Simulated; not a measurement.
# Cu2S4SnFe, r2SCAN: a self-consistent calculation at fixed positions

Program: an electronic-structure code (development build), plane waves with its own PAW datasets. The cell matches entry 1521529 of the Crystallography Open Database, at 0.968 times its volume per atom.

## Input

Lengths are in Å, energies in eV and positions fractional. Keys for the starting density, mixing and convergence are left out.

```yaml
crystal:
  lattice:
    - [5.35464959, 0.0, 0.0]
    - [0.0, 5.35464959, 0.0]
    - [0.0, 0.0, 5.35464959]
  atoms:
    - { symbol: Cu, position: [0.0, 0.5, 0.5003], spin: 1.0 }
    - { symbol: Cu, position: [0.5, 0.0, 0.4997], spin: 1.0 }
    - { symbol: S, position: [0.2552, 0.2551, 0.2554] }
    - { symbol: S, position: [0.2551, 0.7448, 0.7446] }
    - { symbol: S, position: [0.7448, 0.7449, 0.2554] }
    - { symbol: S, position: [0.7449, 0.2552, 0.7446] }
    - { symbol: Sn, position: [0.0, 0.0, 0.0] }
    - { symbol: Fe, position: [0.5, 0.5, 0.0], spin: -4.0 }
kpoints:
  mp_grid: { grid: [4, 4, 4], shift: [0.5, 0.5, 0.5] }
magnetization:
  spin_polarized: true
scf:
  occupations: { method: fermi_dirac }
hamiltonian:
  pseudopotentials: { kind: paw }
  xc: r2scan
basis:
  ecutwfc: 500
```

## Result

- Free energy: -27413.8942 eV per cell, -3426.7368 eV per atom (its zero depends on the PAW datasets)
- Energy extrapolated to zero smearing: -27413.8869 eV per cell
- Valence electrons: 92
- k-points at the start of the run: 8
- Spin: collinear
- Total spin moment of the cell: about -4.0 μB

Electrons near each atom are the smooth valence density's integral over a sphere (radii in Å: Cu 1.40, S 1.32, Sn 1.40, Fe 1.40). The spheres may overlap, only waves up to 11 Å⁻¹ are summed, and the values aren't ionic charges. The spin moments are the program's own, from other spheres that don't overlap.

| Atom | Electrons | Spin moment, μB |
|---|---|---|
| Cu 1 | 18.75 | -0.08 |
| Cu 2 | 18.75 | -0.08 |
| S 3 | 5.55 | -0.06 |
| S 4 | 5.55 | -0.06 |
| S 5 | 5.55 | -0.06 |
| S 6 | 5.55 | -0.06 |
| Sn 7 | 12.52 | 0.00 |
| Fe 8 | 15.57 | -3.20 |

Long-wave Fourier components of the smooth valence density, as the integral over the cell of the density times exp(-iG·r), in electrons:

| h k l | d, Å | Re | Im |
|---|---|---|---|
| 0 0 1 | 5.355 | -9.80 | 0.00 |
| 0 1 0 | 5.355 | -3.37 | 0.00 |
| 1 0 0 | 5.355 | -3.37 | 0.00 |
| 0 1 1 | 3.786 | -3.14 | -0.06 |
| 0 1 -1 | 3.786 | -3.14 | 0.06 |
| 1 0 1 | 3.786 | -3.14 | 0.06 |
| 1 0 -1 | 3.786 | -3.14 | -0.06 |
| 1 1 0 | 3.786 | -9.67 | 0.00 |
| 1 -1 0 | 3.786 | -9.67 | 0.00 |
| 1 1 1 | 3.091 | 49.4 | 11.1 |
| 1 1 -1 | 3.091 | 49.4 | -11.1 |
| 1 -1 1 | 3.091 | 49.4 | -11.1 |
| 1 -1 -1 | 3.091 | 49.4 | 11.1 |
| 0 0 2 | 2.677 | 37.1 | 0.00 |

This state isn't known to be the ground state.
